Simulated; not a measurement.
# Y2Ge2K2S8, r2SCAN: a self-consistent calculation at fixed positions

Program: an electronic-structure code (development build), plane waves with its own PAW datasets. The cell is strained, with displaced atoms. It was generated, and needn't be a real material.

## Input

Lengths are in Å, energies in eV and positions fractional. Keys for the starting density, mixing and convergence are left out.

```yaml
crystal:
  lattice:
    - [6.456947, -0.005822, 0.007209]
    - [-0.006015, 6.60397, 0.025809]
    - [-2.674108, 0.034237, 8.084184]
  atoms:
    - { symbol: "Y", position: [0.238954, 0.489595, 0.548248] }
    - { symbol: "Y", position: [0.791329, 0.98191, 0.458163] }
    - { symbol: Ge, position: [0.78105, 0.48909, 0.671238] }
    - { symbol: Ge, position: [0.222441, 0.014777, 0.322946] }
    - { symbol: K, position: [0.247155, 0.505192, 0.065986] }
    - { symbol: K, position: [0.727445, 0.001929, 0.935377] }
    - { symbol: S, position: [0.592741, 0.510857, 0.843875] }
    - { symbol: S, position: [0.416832, 0.034161, 0.172396] }
    - { symbol: S, position: [0.019187, 0.769244, 0.697585] }
    - { symbol: S, position: [0.936054, 0.272814, 0.271176] }
    - { symbol: S, position: [0.986685, 0.232496, 0.692798] }
    - { symbol: S, position: [0.005982, 0.738507, 0.304399] }
    - { symbol: S, position: [0.570576, 0.602044, 0.40649] }
    - { symbol: S, position: [0.425643, 0.095221, 0.57071] }
kpoints:
  mp_grid: { grid: [3, 3, 3], shift: [0.5, 0.0, 0.0] }
magnetization:
  spin_polarized: false
scf:
  occupations: { method: fermi_dirac }
  lower_state_search: "off"
hamiltonian:
  pseudopotentials: { kind: paw }
  xc: r2scan
basis:
  ecutwfc: 500
```

## Result

- Free energy: -26675.8929 eV per cell, -1905.4209 eV per atom (its zero depends on the PAW datasets)
- Energy extrapolated to zero smearing: -26675.8929 eV per cell
- Valence electrons: 116
- k-points at the start of the run: 14
- Spin: not polarised

Electrons near each atom are the smooth valence density's integral over a sphere (radii in Å: Y 1.40, Ge 1.40, K 1.40, S 1.32). The spheres may overlap, only waves up to 11 Å⁻¹ are summed, and the values aren't ionic charges.

| Atom | Electrons |
|---|---|
| Y 1 | 8.73 |
| Y 2 | 8.90 |
| Ge 3 | 13.34 |
| Ge 4 | 13.47 |
| K 5 | 7.82 |
| K 6 | 7.81 |
| S 7 | 5.38 |
| S 8 | 5.51 |
| S 9 | 5.44 |
| S 10 | 5.31 |
| S 11 | 5.53 |
| S 12 | 5.44 |
| S 13 | 5.34 |
| S 14 | 5.45 |

Long-wave Fourier components of the smooth valence density, as the integral over the cell of the density times exp(-iG·r), in electrons:

| h k l | d, Å | Re | Im |
|---|---|---|---|
| 0 0 1 | 8.087 | -25.6 | -1.23 |
| 0 1 0 | 6.604 | 0.08 | -1.97 |
| 1 0 0 | 6.133 | 8.49 | 1.38 |
| 1 0 -1 | 5.846 | 15.3 | -0.16 |
| 0 1 1 | 5.135 | 0.81 | -22.5 |
| 0 1 -1 | 5.096 | -2.03 | 21.6 |
| 1 1 0 | 4.495 | -1.32 | -1.84 |
| 1 -1 0 | 4.492 | 1.47 | -3.09 |
| 1 -1 -1 | 4.388 | -4.78 | 10.2 |
| 1 1 -1 | 4.367 | 2.71 | 7.00 |
| 1 0 1 | 4.283 | -27.8 | 0.33 |
| 0 0 2 | 4.043 | -5.15 | -1.45 |
| 1 0 -2 | 4.000 | -8.12 | 2.11 |
| 1 1 1 | 3.601 | -0.75 | 8.73 |

This state isn't known to be the ground state.
